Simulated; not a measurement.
# Eu2Ge2K2Se8, PBE: a self-consistent calculation at fixed positions

Program: an electronic-structure code (development build), plane waves with its own PAW datasets. The cell is a known structure type with other elements put in, at an estimated volume. It was generated, and needn't be a real material.

## Input

Lengths are in Å, energies in eV and positions fractional. Keys for the starting density, mixing and convergence are left out.

```yaml
crystal:
  lattice:
    - [6.743866, 0.0, 0.0]
    - [0.0, 6.887859, 0.0]
    - [-2.724377, 0.0, 8.48543]
  atoms:
    - { symbol: Eu, position: [0.2698, 0.96425, 0.94753] }
    - { symbol: Eu, position: [0.7302, 0.46425, 0.05247] }
    - { symbol: Ge, position: [0.72077, 0.99863, 0.82084] }
    - { symbol: Ge, position: [0.27923, 0.49863, 0.17916] }
    - { symbol: K, position: [0.2329, 0.9821, 0.4361] }
    - { symbol: K, position: [0.7671, 0.4821, 0.5639] }
    - { symbol: Se, position: [0.4741, 0.2375, 0.7753] }
    - { symbol: Se, position: [0.5259, 0.7375, 0.2247] }
    - { symbol: Se, position: [0.4843, 0.228, 0.2084] }
    - { symbol: Se, position: [0.5157, 0.728, 0.7916] }
    - { symbol: Se, position: [0.9208, 0.0008, 0.6589] }
    - { symbol: Se, position: [0.0792, 0.5008, 0.3411] }
    - { symbol: Se, position: [0.0729, 0.5567, 0.927] }
    - { symbol: Se, position: [0.9271, 0.0567, 0.073] }
kpoints:
  mp_grid: { grid: [3, 3, 2], shift: [0.0, 0.5, 0.0] }
magnetization:
  spin_polarized: false
scf:
  occupations: { method: fermi_dirac }
  lower_state_search: "off"
hamiltonian:
  pseudopotentials: { kind: paw }
  xc: pbe
basis:
  ecutwfc: 420
```

## Result

- Free energy: -72952.5640 eV per cell, -5210.8974 eV per atom (its zero depends on the PAW datasets)
- Energy extrapolated to zero smearing: -72951.7268 eV per cell
- Valence electrons: 208
- k-points at the start of the run: 8
- Spin: not polarised

Electrons near each atom are the smooth valence density's integral over a sphere (radii in Å: Eu 1.40, Ge 1.40, K 1.40, Se 1.40). The spheres may overlap, only waves up to 11 Å⁻¹ are summed, and the values aren't ionic charges.

| Atom | Electrons |
|---|---|
| Eu 1 | 14.69 |
| Eu 2 | 14.69 |
| Ge 3 | 13.46 |
| Ge 4 | 13.46 |
| K 5 | 7.81 |
| K 6 | 7.81 |
| Se 7 | 15.12 |
| Se 8 | 15.12 |
| Se 9 | 15.14 |
| Se 10 | 15.14 |
| Se 11 | 15.13 |
| Se 12 | 15.13 |
| Se 13 | 15.13 |
| Se 14 | 15.13 |

Long-wave Fourier components of the smooth valence density, as its integral over the cell times exp(-iG·r), in electrons:

| h k l | d, Å | Re | Im |
|---|---|---|---|
| 0 0 1 | 8.485 | 49.1 | 0.00 |
| 1 0 0 | 6.421 | -12.5 | 0.00 |
| 1 0 -1 | 6.095 | 13.6 | 0.00 |
| 0 1 1 | 5.348 | -4.95 | 35.3 |
| 0 1 -1 | 5.348 | 4.95 | -35.3 |
| 1 1 0 | 4.697 | 4.26 | 7.95 |
| 1 -1 0 | 4.697 | -4.26 | 7.95 |
| 1 1 -1 | 4.564 | 9.97 | -4.63 |
| 1 -1 -1 | 4.564 | -9.97 | -4.63 |
| 1 0 1 | 4.501 | -29.4 | 0.00 |
| 0 0 2 | 4.243 | -28.2 | 0.00 |
| 1 0 -2 | 4.175 | 25.3 | 0.00 |
| 1 1 1 | 3.768 | 2.15 | 7.21 |
| 1 -1 1 | 3.768 | -2.15 | 7.21 |

This state isn't known to be the ground state.
